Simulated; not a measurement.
# NaCrS2, a composed functional: a self-consistent calculation at fixed positions

Program: an electronic-structure code (development build), plane waves with its own PAW datasets. The cell matches entry 9012109 of the Crystallography Open Database, at 0.984 times its volume per atom.

## Input

Lengths are in Å, energies in eV and positions fractional. Keys for the starting density, mixing and convergence are left out.

```yaml
crystal:
  lattice:
    - [1.76779953, 1.02064262, 6.46296247]
    - [-1.76779953, 1.02064262, 6.46296247]
    - [0.0, -2.04127529, 6.46296247]
  atoms:
    - { symbol: Na, position: [0.5, 0.5, 0.5] }
    - { symbol: Cr, position: [0.0, 0.0, 0.0], spin: 3.0 }
    - { symbol: S, position: [0.2662, 0.2662, 0.2662] }
    - { symbol: S, position: [0.7338, 0.7338, 0.7338] }
kpoints:
  mp_grid: { grid: [4, 4, 4], shift: [0, 0, 0] }
magnetization:
  spin_polarized: true
scf:
  occupations: { method: fermi_dirac, width: 0.0219 }
hamiltonian:
  pseudopotentials: { kind: paw }
  xc: { exchange: pbe, correlation: pbe, exx: { coeff: 0.196 } }
basis:
  ecutwfc: 420
```

## Result

The hybrid ran on the mesh above. Its free energy and density were then corrected to a 6×6×6 mesh, by adding the change that a PBE run showed between the two meshes.

- Free energy: -6673.4916 eV per cell, -1668.3729 eV per atom (its zero depends on the PAW datasets)
- Valence electrons: 35
- k-points at the start of the run: 13
- Spin: collinear
- Total spin moment of the cell: about 3.0 μB

Electrons near each atom are the smooth valence density's integral over a sphere (radii in Å: Na 1.40, Cr 1.40, S 1.32). The spheres may overlap, only waves up to 11 Å⁻¹ are summed, and the values aren't ionic charges. The spin moments are the program's own, from other spheres that don't overlap.

| Atom | Electrons | Spin moment, μB |
|---|---|---|
| Na 1 | 8.33 | 0.00 |
| Cr 2 | 13.34 | 2.83 |
| S 3 | 5.48 | -0.07 |
| S 4 | 5.48 | -0.07 |

Long-wave Fourier components of the smooth valence density, as its integral over the cell times exp(-iG·r), in electrons:

| h k l | d, Å | Re | Im |
|---|---|---|---|
| 1 1 1 | 6.463 | 7.44 | 0.00 |
| 2 2 2 | 3.232 | 11.6 | 0.00 |
| 0 0 1 | 3.024 | 2.14 | 0.00 |
| 0 1 0 | 3.024 | 2.14 | 0.00 |
| 1 0 0 | 3.024 | 2.14 | 0.00 |
| 1 1 0 | 2.920 | 10.7 | 0.00 |
| 1 0 1 | 2.920 | 10.7 | 0.00 |
| 0 1 1 | 2.920 | 10.7 | 0.00 |
| 1 1 2 | 2.589 | 18.2 | 0.00 |
| 1 2 1 | 2.589 | 18.2 | 0.00 |
| 2 1 1 | 2.589 | 18.2 | 0.00 |
| 2 2 1 | 2.403 | 0.32 | 0.00 |
| 1 2 2 | 2.403 | 0.32 | 0.00 |
| 2 1 2 | 2.403 | 0.32 | 0.00 |

This state isn't known to be the ground state.
